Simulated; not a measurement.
# Bi3Cu3S6, a composed functional: a self-consistent calculation at fixed positions

Program: an electronic-structure code (development build), plane waves with its own PAW datasets. The cell is a slab in vacuum. It was generated, and needn't be a real material.

## Input

Lengths are in Å, energies in eV and positions fractional. Keys for the starting density, mixing and convergence are left out.

```yaml
crystal:
  lattice:
    - [3.473794, 0.0, 0.0]
    - [-0.032525, 6.869135, 0.0]
    - [0.0, 0.0, 16.703241]
  atoms:
    - { symbol: Bi, position: [0.261902, 0.985427, 0.091584] }
    - { symbol: Bi, position: [0.85023, 0.990877, 0.274733] }
    - { symbol: Bi, position: [0.367543, 0.996077, 0.453787] }
    - { symbol: Cu, position: [0.235211, 0.501638, 0.084182], spin: 1.0 }
    - { symbol: Cu, position: [0.789927, 0.504985, 0.276401], spin: 1.0 }
    - { symbol: Cu, position: [0.34191, 0.506009, 0.450844], spin: 1.0 }
    - { symbol: S, position: [0.80868, 0.249629, 0.143415] }
    - { symbol: S, position: [0.315783, 0.243868, 0.336197] }
    - { symbol: S, position: [0.862126, 0.248015, 0.509489] }
    - { symbol: S, position: [0.758146, 0.767743, 0.032756] }
    - { symbol: S, position: [0.328277, 0.760142, 0.206093] }
    - { symbol: S, position: [0.806082, 0.765727, 0.394651] }
kpoints:
  mp_grid: { grid: [5, 3, 1], shift: [0.5, 0.5, 0.0] }
magnetization:
  spin_polarized: true
scf:
  occupations: { method: cold, width: 0.0958 }
hamiltonian:
  pseudopotentials: { kind: paw }
  xc: { exchange: { rpw86: 0.49, slater: 0.51 }, correlation: pbesol }
basis:
  ecutwfc: 420
```

## Result

- Free energy: -61833.0692 eV per cell, -5152.7558 eV per atom (its zero depends on the PAW datasets)
- Energy extrapolated to zero smearing: -61833.0695 eV per cell
- Valence electrons: 138
- k-points at the start of the run: 8
- Spin: collinear, with every site's spin moment under 0.01 μB

Electrons near each atom are the smooth valence density's integral over a sphere (radii in Å: Bi 1.40, Cu 1.40, S 1.32). The spheres may overlap, only waves up to 11 Å⁻¹ are summed, and the values aren't ionic charges.

| Atom | Electrons |
|---|---|
| Bi 1 | 13.03 |
| Bi 2 | 12.98 |
| Bi 3 | 12.98 |
| Cu 4 | 18.15 |
| Cu 5 | 18.13 |
| Cu 6 | 18.14 |
| S 7 | 5.34 |
| S 8 | 5.39 |
| S 9 | 5.26 |
| S 10 | 5.38 |
| S 11 | 5.46 |
| S 12 | 5.52 |

Long-wave Fourier components of the smooth valence density, as its integral over the cell times exp(-iG·r), in electrons:

| h k l | d, Å | Re | Im |
|---|---|---|---|
| 0 0 1 | 16.703 | -11.3 | -79.9 |
| 0 0 2 | 8.352 | 13.8 | -1.11 |
| 0 1 0 | 6.869 | -13.4 | 3.49 |
| 0 1 1 | 6.353 | 4.32 | 15.0 |
| 0 1 -1 | 6.353 | -2.12 | -1.08 |
| 0 0 3 | 5.568 | -8.59 | -31.6 |
| 0 1 2 | 5.305 | -3.54 | -0.79 |
| 0 1 -2 | 5.305 | -1.44 | 1.19 |
| 0 1 3 | 4.325 | 1.96 | 11.2 |
| 0 1 -3 | 4.325 | -3.88 | -0.18 |
| 0 0 4 | 4.176 | 14.3 | -12.7 |
| 0 1 4 | 3.568 | -7.80 | 7.32 |
| 0 1 -4 | 3.568 | -0.61 | -1.45 |
| 1 0 0 | 3.474 | -2.81 | -15.6 |

This state isn't known to be the ground state.
